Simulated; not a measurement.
# Mg4Pd4Ge4, PBE: a self-consistent calculation at fixed positions

Program: an electronic-structure code (development build), plane waves with its own PAW datasets. The cell is a known structure type with other elements put in, then strained and with its atoms displaced. It was generated, and needn't be a real material.

## Input

Lengths are in Å, energies in eV and positions fractional. Keys for the starting density, mixing and convergence are left out.

```yaml
crystal:
  lattice:
    - [6.692557, 0.209824, -0.01967]
    - [0.131958, 4.177518, -0.021487]
    - [-0.021093, -0.036638, 7.241907]
  atoms:
    - { symbol: Mg, position: [0.995164, 0.250744, 0.682993] }
    - { symbol: Mg, position: [0.495459, 0.755022, 0.18866] }
    - { symbol: Mg, position: [0.497388, 0.250572, 0.811279] }
    - { symbol: Mg, position: [0.989888, 0.74893, 0.308581] }
    - { symbol: Pd, position: [0.349451, 0.248788, 0.447672] }
    - { symbol: Pd, position: [0.147483, 0.748374, 0.948122] }
    - { symbol: Pd, position: [0.848221, 0.253403, 0.054021] }
    - { symbol: Pd, position: [0.659773, 0.741274, 0.550706] }
    - { symbol: Ge, position: [0.212454, 0.248179, 0.116013] }
    - { symbol: Ge, position: [0.288372, 0.747435, 0.621186] }
    - { symbol: Ge, position: [0.710108, 0.258696, 0.378065] }
    - { symbol: Ge, position: [0.786375, 0.739924, 0.881278] }
kpoints:
  mp_grid: { grid: [3, 4, 3], shift: [0.5, 0.5, 0.0] }
magnetization:
  spin_polarized: false
scf:
  occupations: { method: fermi_dirac }
  lower_state_search: "off"
hamiltonian:
  pseudopotentials: { kind: paw }
  xc: pbe
basis:
  ecutwfc: 420
```

## Result

- Free energy: -52772.1922 eV per cell, -4397.6827 eV per atom (its zero depends on the PAW datasets)
- Energy extrapolated to zero smearing: -52772.1208 eV per cell
- Valence electrons: 168
- k-points at the start of the run: 18
- Spin: not polarised

Electrons near each atom are the smooth valence density's integral over a sphere (radii in Å: Mg 1.40, Pd 1.40, Ge 1.40). The spheres may overlap, only waves up to 11 Å⁻¹ are summed, and the values aren't ionic charges.

| Atom | Electrons |
|---|---|
| Mg 1 | 8.92 |
| Mg 2 | 8.93 |
| Mg 3 | 8.92 |
| Mg 4 | 8.93 |
| Pd 5 | 17.54 |
| Pd 6 | 17.58 |
| Pd 7 | 17.58 |
| Pd 8 | 17.56 |
| Ge 9 | 13.23 |
| Ge 10 | 13.18 |
| Ge 11 | 13.27 |
| Ge 12 | 13.24 |

Long-wave Fourier components of the smooth valence density, as its integral over the cell times exp(-iG·r), in electrons:

| h k l | d, Å | Re | Im |
|---|---|---|---|
| 0 0 1 | 7.242 | 0.21 | -0.44 |
| 1 0 0 | 6.683 | 0.58 | 1.23 |
| 1 0 -1 | 4.924 | 27.8 | -1.05 |
| 1 0 1 | 4.898 | 28.9 | -0.63 |
| 0 1 0 | 4.171 | -2.38 | -0.03 |
| 1 1 0 | 3.643 | -0.90 | -1.06 |
| 0 1 -1 | 3.630 | 18.3 | 0.94 |
| 0 0 2 | 3.621 | 23.2 | -0.60 |
| 0 1 1 | 3.599 | -17.3 | -0.47 |
| 1 -1 0 | 3.443 | 0.56 | -2.88 |
| 2 0 0 | 3.341 | -24.0 | 2.11 |
| 1 1 -1 | 3.269 | 9.26 | -0.02 |
| 1 1 1 | 3.239 | 8.70 | 0.41 |
| 1 0 -2 | 3.191 | 15.5 | 0.92 |

This state isn't known to be the ground state.
